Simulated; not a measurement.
# Fe4H4O8, RPBE: a self-consistent calculation at fixed positions

Program: an electronic-structure code (development build), plane waves with its own PAW datasets. The cell matches entry 9002159 of the Crystallography Open Database, at 1.031 times its volume per atom.

## Input

Lengths are in Å, energies in eV and positions fractional. Keys for the starting density, mixing and convergence are left out.

```yaml
crystal:
  lattice:
    - [10.02086092, 0.0, 0.0]
    - [0.0, 3.04579051, 0.0]
    - [0.0, 0.0, 4.6306159]
  atoms:
    - { symbol: Fe, position: [0.1459, 0.25, 0.9511] }
    - { symbol: Fe, position: [0.3541, 0.75, 0.4511] }
    - { symbol: Fe, position: [0.6459, 0.25, 0.5489] }
    - { symbol: Fe, position: [0.8541, 0.75, 0.0489] }
    - { symbol: H, position: [0.895, 0.25, 0.589] }
    - { symbol: H, position: [0.605, 0.75, 0.089] }
    - { symbol: H, position: [0.395, 0.25, 0.911] }
    - { symbol: H, position: [0.105, 0.75, 0.411] }
    - { symbol: O, position: [0.8006, 0.25, 0.286] }
    - { symbol: O, position: [0.6994, 0.75, 0.786] }
    - { symbol: O, position: [0.3006, 0.25, 0.214] }
    - { symbol: O, position: [0.1994, 0.75, 0.714] }
    - { symbol: O, position: [0.9501, 0.25, 0.791] }
    - { symbol: O, position: [0.5499, 0.75, 0.291] }
    - { symbol: O, position: [0.4501, 0.25, 0.709] }
    - { symbol: O, position: [0.0499, 0.75, 0.209] }
kpoints:
  mp_grid: { grid: [2, 6, 4], shift: [0.5, 0.0, 0.0] }
magnetization:
  spin_polarized: false
scf:
  occupations: { method: fermi_dirac }
  lower_state_search: "off"
hamiltonian:
  pseudopotentials: { kind: paw }
  xc: rpbe
basis:
  ecutwfc: 420
```

## Result

- Free energy: -22553.2899 eV per cell, -1409.5806 eV per atom (its zero depends on the PAW datasets)
- Energy extrapolated to zero smearing: -22553.0297 eV per cell
- Valence electrons: 116
- k-points at the start of the run: 12
- Spin: not polarised

Electrons near each atom are the smooth valence density's integral over a sphere (radii in Å: Fe 1.40, H 0.66, O 0.95). The spheres may overlap, only waves up to 11 Å⁻¹ are summed, and the values aren't ionic charges.

| Atom | Electrons |
|---|---|
| Fe 1 | 15.95 |
| Fe 2 | 15.95 |
| Fe 3 | 15.95 |
| Fe 4 | 15.95 |
| H 5 | 0.81 |
| H 6 | 0.81 |
| H 7 | 0.81 |
| H 8 | 0.81 |
| O 9 | 5.63 |
| O 10 | 5.63 |
| O 11 | 5.63 |
| O 12 | 5.63 |
| O 13 | 5.72 |
| O 14 | 5.72 |
| O 15 | 5.72 |
| O 16 | 5.72 |

Long-wave Fourier components of the smooth valence density, as its integral over the cell times exp(-iG·r), in electrons:

| h k l | d, Å | Re | Im |
|---|---|---|---|
| 2 0 0 | 5.010 | -13.4 | 0.00 |
| 1 0 1 | 4.204 | 32.1 | 0.00 |
| 1 0 -1 | 4.204 | 32.1 | 0.00 |
| 2 0 1 | 3.401 | 13.0 | 0.00 |
| 2 0 -1 | 3.401 | -13.0 | 0.00 |
| 3 0 1 | 2.709 | -31.5 | 0.00 |
| 3 0 -1 | 2.709 | -31.5 | 0.00 |
| 2 1 0 | 2.603 | -19.5 | 0.00 |
| 2 -1 0 | 2.603 | 19.5 | 0.00 |
| 0 1 1 | 2.545 | 13.2 | 0.00 |
| 0 1 -1 | 2.545 | -13.2 | 0.00 |
| 4 0 0 | 2.505 | -27.1 | 0.00 |
| 1 1 1 | 2.466 | -33.1 | 0.00 |
| 1 1 -1 | 2.466 | -33.1 | 0.00 |

This state isn't known to be the ground state.
